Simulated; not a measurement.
# AgFeSe2, r2SCAN: a self-consistent calculation at fixed positions

Program: an electronic-structure code (development build), plane waves with its own PAW datasets. The cell is a known structure type with other elements put in, at an estimated volume. It was generated, and needn't be a real material.

## Input

Lengths are in Å, energies in eV and positions fractional. Keys for the starting density, mixing and convergence are left out.

```yaml
crystal:
  lattice:
    - [3.658224, 0.0, 0.0]
    - [-1.829112, 3.168116, 0.0]
    - [0.0, 0.0, 7.149215]
  atoms:
    - { symbol: Ag, position: [0.3333, 0.6667, 0.545] }
    - { symbol: Fe, position: [0.0, 0.0, 0.0] }
    - { symbol: Se, position: [0.3333, 0.6667, 0.186] }
    - { symbol: Se, position: [0.6667, 0.3333, 0.814] }
kpoints:
  mp_grid: { grid: [6, 6, 3], shift: [0.0, 0.0, 0.0] }
magnetization:
  spin_polarized: false
scf:
  occupations: { method: fermi_dirac }
  lower_state_search: "off"
hamiltonian:
  pseudopotentials: { kind: paw }
  xc: r2scan
basis:
  ecutwfc: 500
```

## Result

- Free energy: -23045.9848 eV per cell, -5761.4962 eV per atom (its zero depends on the PAW datasets)
- Energy extrapolated to zero smearing: -23045.9024 eV per cell
- Valence electrons: 67
- k-points at the start of the run: 34
- Spin: not polarised

Electrons near each atom are the smooth valence density's integral over a sphere (radii in Å: Ag 1.40, Fe 1.40, Se 1.40). The spheres may overlap, only waves up to 11 Å⁻¹ are summed, and the values aren't ionic charges.

| Atom | Electrons |
|---|---|
| Ag 1 | 17.93 |
| Fe 2 | 15.65 |
| Se 3 | 15.04 |
| Se 4 | 15.08 |

Long-wave Fourier components of the smooth valence density, as its integral over the cell times exp(-iG·r), in electrons:

| h k l | d, Å | Re | Im |
|---|---|---|---|
| 0 0 1 | 7.149 | 9.70 | 4.85 |
| 0 0 2 | 3.575 | 7.67 | -7.54 |
| 0 1 0 | 3.168 | -6.02 | 11.4 |
| 1 0 0 | 3.168 | -6.02 | -11.4 |
| 1 -1 0 | 3.168 | -6.04 | 11.3 |
| 0 1 1 | 2.897 | 26.9 | -12.0 |
| 0 1 -1 | 2.897 | -1.00 | -8.53 |
| 1 0 1 | 2.897 | -1.00 | 8.53 |
| 1 0 -1 | 2.897 | 26.9 | 12.0 |
| 1 -1 1 | 2.897 | 26.9 | -12.0 |
| 1 -1 -1 | 2.897 | -0.99 | -8.52 |
| 0 0 3 | 2.383 | -14.2 | 7.75 |
| 0 1 2 | 2.371 | 27.8 | 10.3 |
| 0 1 -2 | 2.371 | -4.47 | 4.81 |

This state isn't known to be the ground state.
